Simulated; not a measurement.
# HAgCs2Br6, a composed functional: a self-consistent calculation at fixed positions

Program: an electronic-structure code (development build), plane waves with its own PAW datasets. The cell is a known structure type with other elements put in, at an estimated volume. It was generated, and needn't be a real material.

## Input

Lengths are in Å, energies in eV and positions fractional. Keys for the starting density, mixing and convergence are left out.

```yaml
crystal:
  lattice:
    - [0.0, 5.521396, 5.521396]
    - [5.521396, 0.0, 5.521396]
    - [5.521396, 5.521396, 0.0]
  atoms:
    - { symbol: H, position: [0.0, 0.0, 0.0] }
    - { symbol: Ag, position: [0.5, 0.5, 0.5] }
    - { symbol: Cs, position: [0.25, 0.25, 0.25] }
    - { symbol: Cs, position: [0.75, 0.75, 0.75] }
    - { symbol: Br, position: [0.25055, 0.74945, 0.25055] }
    - { symbol: Br, position: [0.25055, 0.74945, 0.74945] }
    - { symbol: Br, position: [0.74945, 0.25055, 0.74945] }
    - { symbol: Br, position: [0.74945, 0.25055, 0.25055] }
    - { symbol: Br, position: [0.25055, 0.25055, 0.74945] }
    - { symbol: Br, position: [0.74945, 0.74945, 0.25055] }
kpoints:
  mp_grid: { grid: [2, 2, 2], shift: [0, 0, 0] }
magnetization:
  spin_polarized: false
scf:
  occupations: { method: fermi_dirac }
hamiltonian:
  pseudopotentials: { kind: paw }
  xc: { preset: r2scan0, exx: 0.19 }
basis:
  ecutwfc: 500
```

## Result

The hybrid ran on the mesh above. Its free energy and density were then corrected to a 3×3×3 mesh, by adding the change that an r2SCAN run showed between the two meshes.

- Free energy: -35752.4552 eV per cell, -3575.2455 eV per atom (its zero depends on the PAW datasets)
- Valence electrons: 80
- k-points at the start of the run: 3
- Spin: not polarised

Electrons near each atom are the smooth valence density's integral over a sphere (radii in Å: H 0.66, Ag 1.40, Cs 1.40, Br 1.40). The spheres may overlap, only waves up to 11 Å⁻¹ are summed, and the values aren't ionic charges.

| Atom | Electrons |
|---|---|
| H 1 | 0.30 |
| Ag 2 | 17.82 |
| Cs 3 | 6.67 |
| Cs 4 | 6.67 |
| Br 5 | 5.97 |
| Br 6 | 5.97 |
| Br 7 | 5.97 |
| Br 8 | 5.97 |
| Br 9 | 5.97 |
| Br 10 | 5.97 |

Long-wave Fourier components of the smooth valence density, as its integral over the cell times exp(-iG·r), in electrons:

| h k l | d, Å | Re | Im |
|---|---|---|---|
| 0 0 1 | 6.376 | -16.4 | 0.00 |
| 0 1 0 | 6.376 | -16.4 | 0.00 |
| 1 0 0 | 6.376 | -16.4 | 0.00 |
| 1 1 1 | 6.376 | -16.4 | 0.00 |
| 0 1 1 | 5.521 | 15.6 | 0.00 |
| 1 0 1 | 5.521 | 15.6 | 0.00 |
| 1 1 0 | 5.521 | 15.6 | 0.00 |
| 0 1 -1 | 3.904 | 15.7 | 0.00 |
| 1 0 -1 | 3.904 | 15.7 | 0.00 |
| 1 1 2 | 3.904 | 15.7 | 0.00 |
| 1 -1 0 | 3.904 | 15.7 | 0.00 |
| 1 2 1 | 3.904 | 15.7 | 0.00 |
| 2 1 1 | 3.904 | 15.7 | 0.00 |
| 0 1 2 | 3.329 | -12.9 | 0.00 |

This state isn't known to be the ground state.
